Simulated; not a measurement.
# Ni2N2, B3LYP: a self-consistent calculation at fixed positions

Program: an electronic-structure code (development build), plane waves with its own PAW datasets. The cell is a known structure type with other elements put in, at an estimated volume. It was generated, and needn't be a real material.

## Input

Lengths are in Å, energies in eV and positions fractional. Keys for the starting density, mixing and convergence are left out.

```yaml
crystal:
  lattice:
    - [2.311437, 1.687617, 0.0]
    - [2.311437, -1.687617, 0.0]
    - [0.85961, 0.0, -4.98493]
  atoms:
    - { symbol: Ni, position: [0.5, 0.0, 0.0], spin: 2.0 }
    - { symbol: Ni, position: [0.0, 0.5, 0.5], spin: -2.0 }
    - { symbol: "N", position: [0.417, 0.583, 0.75], spin: 0.0 }
    - { symbol: "N", position: [0.583, 0.417, 0.25], spin: 0.0 }
kpoints:
  mp_grid: { grid: [7, 7, 4], shift: [0, 0, 0] }
magnetization:
  spin_polarized: true
scf:
  occupations: { method: fermi_dirac }
hamiltonian:
  pseudopotentials: { kind: paw }
  xc: b3lyp
basis:
  ecutwfc: 420
```

## Result

- Free energy: -12459.6520 eV per cell, -3114.9130 eV per atom (its zero depends on the PAW datasets)
- Energy extrapolated to zero smearing: -12459.6490 eV per cell
- Valence electrons: 46
- k-points at the start of the run: 99
- Spin: collinear
- Total spin moment of the cell: about 0.0 μB

Electrons near each atom are the smooth valence density's integral over a sphere (radii in Å: Ni 1.38, N 1.02). The spheres may overlap, only waves up to 11 Å⁻¹ are summed, and the values aren't ionic charges. The spin moments are the program's own, from other spheres that don't overlap.

| Atom | Electrons | Spin moment, μB |
|---|---|---|
| Ni 1 | 18.20 | 0.75 |
| Ni 2 | 18.19 | -0.80 |
| N 3 | 4.91 | 0.02 |
| N 4 | 4.91 | 0.02 |

Long-wave Fourier components of the smooth valence density, as its integral over the cell times exp(-iG·r), in electrons:

| h k l | d, Å | Re | Im |
|---|---|---|---|
| 0 1 0 | 2.712 | -5.45 | 0.00 |
| 1 0 0 | 2.712 | -5.46 | 0.00 |
| 0 0 2 | 2.493 | 18.6 | 0.00 |
| 0 1 1 | 2.490 | 21.6 | 0.00 |
| 1 0 1 | 2.490 | -21.6 | 0.00 |
| 0 1 -1 | 2.287 | 25.7 | 0.00 |
| 1 0 -1 | 2.287 | -25.7 | 0.00 |
| 1 1 0 | 2.278 | -18.0 | 0.00 |
| 0 1 2 | 1.935 | 3.34 | 0.00 |
| 1 0 2 | 1.935 | 3.34 | 0.00 |
| 1 1 2 | 1.845 | -22.9 | 0.00 |
| 0 1 -2 | 1.749 | 2.60 | 0.00 |
| 1 0 -2 | 1.749 | 2.62 | 0.00 |
| 1 -1 0 | 1.688 | -16.5 | 0.00 |

This state isn't known to be the ground state.
